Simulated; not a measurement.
# CaIr2Si2, r2SCAN: a self-consistent calculation at fixed positions

Program: an electronic-structure code (development build), plane waves with its own PAW datasets. The cell is a known structure type with other elements put in, then strained and with its atoms displaced. It was generated, and needn't be a real material.

## Input

Lengths are in Å, energies in eV and positions fractional. Keys for the starting density, mixing and convergence are left out.

```yaml
crystal:
  lattice:
    - [0.014263, 4.061616, 0.022583]
    - [4.08187, 0.014263, 0.015365]
    - [2.029277, 2.010323, -4.988442]
  atoms:
    - { symbol: Ca, position: [0.05142, 0.946869, 0.003537] }
    - { symbol: Ir, position: [0.764993, 0.23589, 0.508319] }
    - { symbol: Ir, position: [0.218414, 0.752671, 0.520109] }
    - { symbol: Si, position: [0.381419, 0.42114, 0.22636] }
    - { symbol: Si, position: [0.607663, 0.591025, 0.77078] }
kpoints:
  mp_grid: { grid: [5, 5, 4], shift: [0.0, 0.5, 0.5] }
magnetization:
  spin_polarized: false
scf:
  occupations: { method: fermi_dirac }
  lower_state_search: "off"
hamiltonian:
  pseudopotentials: { kind: paw }
  xc: r2scan
basis:
  ecutwfc: 500
```

## Result

- Free energy: -27001.3586 eV per cell, -5400.2717 eV per atom (its zero depends on the PAW datasets)
- Energy extrapolated to zero smearing: -27001.3284 eV per cell
- Valence electrons: 52
- k-points at the start of the run: 50
- Spin: not polarised

Electrons near each atom are the smooth valence density's integral over a sphere (radii in Å: Ca 1.40, Ir 1.40, Si 1.40). The spheres may overlap, only waves up to 11 Å⁻¹ are summed, and the values aren't ionic charges.

| Atom | Electrons |
|---|---|
| Ca 1 | 8.60 |
| Ir 2 | 16.21 |
| Ir 3 | 16.23 |
| Si 4 | 3.86 |
| Si 5 | 4.09 |

Long-wave Fourier components of the smooth valence density, as its integral over the cell times exp(-iG·r), in electrons:

| h k l | d, Å | Re | Im |
|---|---|---|---|
| 0 0 1 | 5.007 | -19.2 | 2.33 |
| 0 1 0 | 3.790 | 4.47 | 2.38 |
| 1 0 0 | 3.778 | 7.15 | -2.05 |
| 0 1 1 | 3.770 | 1.97 | 2.25 |
| 1 0 1 | 3.749 | 0.98 | -2.29 |
| 1 1 1 | 2.889 | -11.9 | -0.03 |
| 1 -1 0 | 2.869 | -12.6 | -3.46 |
| 0 1 -1 | 2.594 | 4.81 | 1.67 |
| 1 0 -1 | 2.593 | 2.28 | -1.88 |
| 0 1 2 | 2.575 | 7.58 | 1.07 |
| 1 0 2 | 2.565 | 6.35 | -1.87 |
| 1 1 0 | 2.517 | 21.2 | 1.47 |
| 0 0 2 | 2.503 | 19.4 | -3.09 |
| 1 -1 -1 | 2.492 | 19.3 | -1.13 |

This state isn't known to be the ground state.
